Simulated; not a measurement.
# O, PBE: a self-consistent calculation at fixed positions

Program: an electronic-structure code (development build), plane waves with its own PAW datasets. The system is an isolated atom, molecule or cluster in a periodic box.

## Input

Lengths are in Å, energies in eV and positions fractional. Keys for the starting density, mixing and convergence are left out.

```yaml
crystal:
  lattice:
    - [10.087854, 0.0, 0.0]
    - [0.0, 8.996797, 0.0]
    - [0.0, 0.0, 8.766516]
  atoms:
    - { symbol: O, position: [0.305915, 0.330519, 0.378707] }
kpoints:
  mp_grid: { grid: [1, 1, 1], shift: [0.0, 0.0, 0.0] }
magnetization:
  spin_polarized: false
scf:
  occupations: { method: fermi_dirac }
  lower_state_search: "off"
hamiltonian:
  pseudopotentials: { kind: paw }
  xc: pbe
basis:
  ecutwfc: 420
```

## Result

- Free energy: -560.3392 eV per cell, -560.3392 eV per atom (its zero depends on the PAW datasets)
- Energy extrapolated to zero smearing: -560.1482 eV per cell
- Valence electrons: 6
- k-points at the start of the run: 1
- Spin: not polarised

Electrons near each atom are the smooth valence density's integral over a sphere (radii in Å: O 0.95). The spheres may overlap, only waves up to 11 Å⁻¹ are summed, and the values aren't ionic charges.

| Atom | Electrons |
|---|---|
| O 1 | 5.00 |

Long-wave Fourier components of the smooth valence density, as its integral over the cell times exp(-iG·r), in electrons:

| h k l | d, Å | Re | Im |
|---|---|---|---|
| 1 0 0 | 10.088 | -1.99 | -5.44 |
| 0 1 0 | 8.997 | -2.78 | -5.02 |
| 0 0 1 | 8.767 | -4.15 | -3.95 |
| 1 1 0 | 6.714 | -3.63 | 4.20 |
| 1 -1 0 | 6.714 | 5.48 | 0.85 |
| 1 0 1 | 6.617 | -2.21 | 5.08 |
| 1 0 -1 | 6.617 | 4.97 | 2.45 |
| 0 1 1 | 6.279 | -1.39 | 5.31 |
| 0 1 -1 | 6.279 | 5.24 | 1.64 |
| 1 1 1 | 5.330 | 5.28 | -0.50 |
| 1 1 -1 | 5.330 | -0.26 | -5.30 |
| 1 -1 1 | 5.330 | -3.23 | -4.21 |
| 1 -1 -1 | 5.330 | -4.36 | 3.03 |
| 2 0 0 | 5.044 | -3.99 | 3.38 |

This state isn't known to be the ground state.
